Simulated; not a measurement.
# VPd2, r2SCAN: a self-consistent calculation at fixed positions

Program: an electronic-structure code (development build), plane waves with its own PAW datasets. The cell is a slab in vacuum. It was generated, and needn't be a real material.

## Input

Lengths are in Å, energies in eV and positions fractional. Keys for the starting density, mixing and convergence are left out.

```yaml
crystal:
  lattice:
    - [3.774008, 0.0, 0.0]
    - [-1.887919, -4.391266, 0.0]
    - [0.0, 0.0, 18.71036201]
  atoms:
    - { symbol: V, position: [0.011428, 0.033682, 0.45429372], spin: 2.0 }
    - { symbol: Pd, position: [0.40815, 0.834454, 0.54570628], spin: 1.0 }
    - { symbol: Pd, position: [0.706038, 0.416017, 0.4994259], spin: 1.0 }
kpoints:
  mp_grid: { grid: [5, 4, 1], shift: [0.0, 0.5, 0.0] }
magnetization:
  spin_polarized: true
scf:
  occupations: { method: fermi_dirac }
hamiltonian:
  pseudopotentials: { kind: paw }
  xc: r2scan
efield:
  axis: 3
  dipole_correction: true
  amplitude: -0.256
basis:
  ecutwfc: 500
```

## Result

- Free energy: -16885.2476 eV per cell, -5628.4159 eV per atom (its zero depends on the PAW datasets)
- Energy extrapolated to zero smearing: -16885.2049 eV per cell
- Valence electrons: 49
- k-points at the start of the run: 10
- Spin: collinear
- Total spin moment of the cell: about 2.9 μB

Electrons near each atom are the smooth valence density's integral over a sphere (radii in Å: V 1.40, Pd 1.40). The spheres may overlap, only waves up to 11 Å⁻¹ are summed, and the values aren't ionic charges. The spin moments are the program's own, from other spheres that don't overlap.

| Atom | Electrons | Spin moment, μB |
|---|---|---|
| V 1 | 11.72 | 2.44 |
| Pd 2 | 17.16 | 0.02 |
| Pd 3 | 17.22 | -0.15 |

Long-wave Fourier components of the smooth valence density, as the integral over the cell of the density times exp(-iG·r), in electrons:

| h k l | d, Å | Re | Im |
|---|---|---|---|
| 0 0 1 | 18.710 | -47.1 | 1.40 |
| 0 0 2 | 9.355 | 41.9 | -2.60 |
| 0 0 3 | 6.237 | -34.3 | 3.43 |
| 0 0 4 | 4.678 | 25.6 | -3.77 |
| 0 1 0 | 4.391 | 4.67 | 3.02 |
| 0 1 1 | 4.275 | -8.04 | -3.18 |
| 0 1 -1 | 4.275 | 0.12 | -1.98 |
| 0 1 2 | 3.975 | 9.54 | 2.48 |
| 0 1 -2 | 3.975 | -5.65 | 0.20 |
| 0 0 5 | 3.742 | -16.9 | 3.62 |
| 0 1 3 | 3.591 | -9.10 | -1.09 |
| 0 1 -3 | 3.591 | 11.1 | 2.02 |
| 1 -1 0 | 3.468 | -5.82 | -5.47 |
| 1 0 0 | 3.467 | -5.32 | 4.72 |

This state isn't known to be the ground state.
